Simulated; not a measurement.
# SnYPd2, a composed functional: a self-consistent calculation at fixed positions

Program: an electronic-structure code (development build), plane waves with its own PAW datasets. The cell is a known structure type with other elements put in, at an estimated volume. It was generated, and needn't be a real material.

## Input

Lengths are in Å, energies in eV and positions fractional. Keys for the starting density, mixing and convergence are left out.

```yaml
crystal:
  lattice:
    - [0.0, 3.366045, 3.366045]
    - [3.366045, 0.0, 3.366045]
    - [3.366045, 3.366045, 0.0]
  atoms:
    - { symbol: Sn, position: [0.5, 0.5, 0.5] }
    - { symbol: "Y", position: [0.0, 0.0, 0.0] }
    - { symbol: Pd, position: [0.25, 0.25, 0.25] }
    - { symbol: Pd, position: [0.75, 0.75, 0.75] }
kpoints:
  mp_grid: { grid: [5, 5, 5], shift: [0.0, 0.0, 0.0] }
magnetization:
  spin_polarized: false
scf:
  occupations: { method: gaussian, width: 0.0619 }
  lower_state_search: "off"
hamiltonian:
  pseudopotentials: { kind: paw }
  xc: { exchange: r2scan, correlation: pbe }
basis:
  ecutwfc: 500
```

## Result

- Free energy: -23871.6120 eV per cell, -5967.9030 eV per atom (its zero depends on the PAW datasets)
- Energy extrapolated to zero smearing: -23871.6084 eV per cell
- Valence electrons: 61
- k-points at the start of the run: 10
- Spin: not polarised

Electrons near each atom are the smooth valence density's integral over a sphere (radii in Å: Sn 1.40, Y 1.40, Pd 1.40). The spheres may overlap, only waves up to 11 Å⁻¹ are summed, and the values aren't ionic charges.

| Atom | Electrons |
|---|---|
| Sn 1 | 12.31 |
| Y 2 | 8.94 |
| Pd 3 | 17.39 |
| Pd 4 | 17.39 |

Long-wave Fourier components of the smooth valence density, as its integral over the cell times exp(-iG·r), in electrons:

| h k l | d, Å | Re | Im |
|---|---|---|---|
| 0 1 0 | 3.887 | -3.13 | 0.00 |
| 1 0 0 | 3.887 | -3.13 | 0.00 |
| 1 1 1 | 3.887 | -3.13 | 0.00 |
| 0 0 1 | 3.887 | -3.13 | 0.00 |
| 0 1 1 | 3.366 | -10.6 | 0.00 |
| 1 0 1 | 3.366 | -10.6 | 0.00 |
| 1 1 0 | 3.366 | -10.6 | 0.00 |
| 0 1 -1 | 2.380 | 29.0 | 0.00 |
| 1 0 -1 | 2.380 | 29.0 | 0.00 |
| 1 1 2 | 2.380 | 29.0 | 0.00 |
| 1 2 1 | 2.380 | 29.0 | 0.00 |
| 1 -1 0 | 2.380 | 29.0 | 0.00 |
| 2 1 1 | 2.380 | 29.0 | 0.00 |
| 0 1 2 | 2.030 | -2.39 | 0.00 |

This state isn't known to be the ground state.
